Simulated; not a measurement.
# Mn2As2, a composed functional: a self-consistent calculation at fixed positions

Program: an electronic-structure code (development build), plane waves with its own PAW datasets. The cell matches entry 9008898 of the Crystallography Open Database, at 1.047 times its volume per atom.

## Input

Lengths are in Å, energies in eV and positions fractional. Keys for the starting density, mixing and convergence are left out.

```yaml
crystal:
  lattice:
    - [1.883674, 3.262615, 0.0]
    - [-1.883674, 3.262615, 0.0]
    - [0.0, 0.0, 5.77897]
  atoms:
    - { symbol: Mn, position: [0.0, 0.0, 0.0] }
    - { symbol: Mn, position: [0.0, 0.0, 0.5] }
    - { symbol: As, position: [0.33333, 0.33334, 0.25] }
    - { symbol: As, position: [0.66666, 0.66667, 0.75] }
kpoints:
  mp_grid: { grid: [6, 6, 3], shift: [0.0, 0.0, 0.0] }
magnetization:
  spin_polarized: false
scf:
  occupations: { method: fermi_dirac }
  lower_state_search: "off"
hamiltonian:
  pseudopotentials: { kind: paw }
  xc: { exchange: r2scan, correlation: pbe }
basis:
  ecutwfc: 500
```

## Result

- Free energy: -17532.9077 eV per cell, -4383.2269 eV per atom (its zero depends on the PAW datasets)
- Energy extrapolated to zero smearing: -17532.7662 eV per cell
- Valence electrons: 60
- k-points at the start of the run: 14
- Spin: not polarised

Electrons near each atom are the smooth valence density's integral over a sphere (radii in Å: Mn 1.40, As 1.40). The spheres may overlap, only waves up to 11 Å⁻¹ are summed, and the values aren't ionic charges.

| Atom | Electrons |
|---|---|
| Mn 1 | 14.35 |
| Mn 2 | 14.35 |
| As 3 | 14.11 |
| As 4 | 14.11 |

Long-wave Fourier components of the smooth valence density, as its integral over the cell times exp(-iG·r), in electrons:

| h k l | d, Å | Re | Im |
|---|---|---|---|
| 0 1 0 | 3.263 | 11.2 | 0.00 |
| 1 0 0 | 3.263 | 11.2 | 0.00 |
| 1 1 0 | 3.263 | 11.2 | 0.00 |
| 0 0 2 | 2.889 | 0.64 | 0.00 |
| 0 1 1 | 2.841 | -16.7 | 0.00 |
| 0 1 -1 | 2.841 | 16.7 | 0.00 |
| 1 0 1 | 2.841 | -16.7 | 0.00 |
| 1 0 -1 | 2.841 | 16.7 | 0.00 |
| 1 1 1 | 2.841 | 16.7 | 0.00 |
| 1 1 -1 | 2.841 | -16.7 | 0.00 |
| 0 1 2 | 2.163 | 23.8 | 0.00 |
| 0 1 -2 | 2.163 | 23.8 | 0.00 |
| 1 0 2 | 2.163 | 23.8 | 0.00 |
| 1 0 -2 | 2.163 | 23.8 | 0.00 |

This state isn't known to be the ground state.
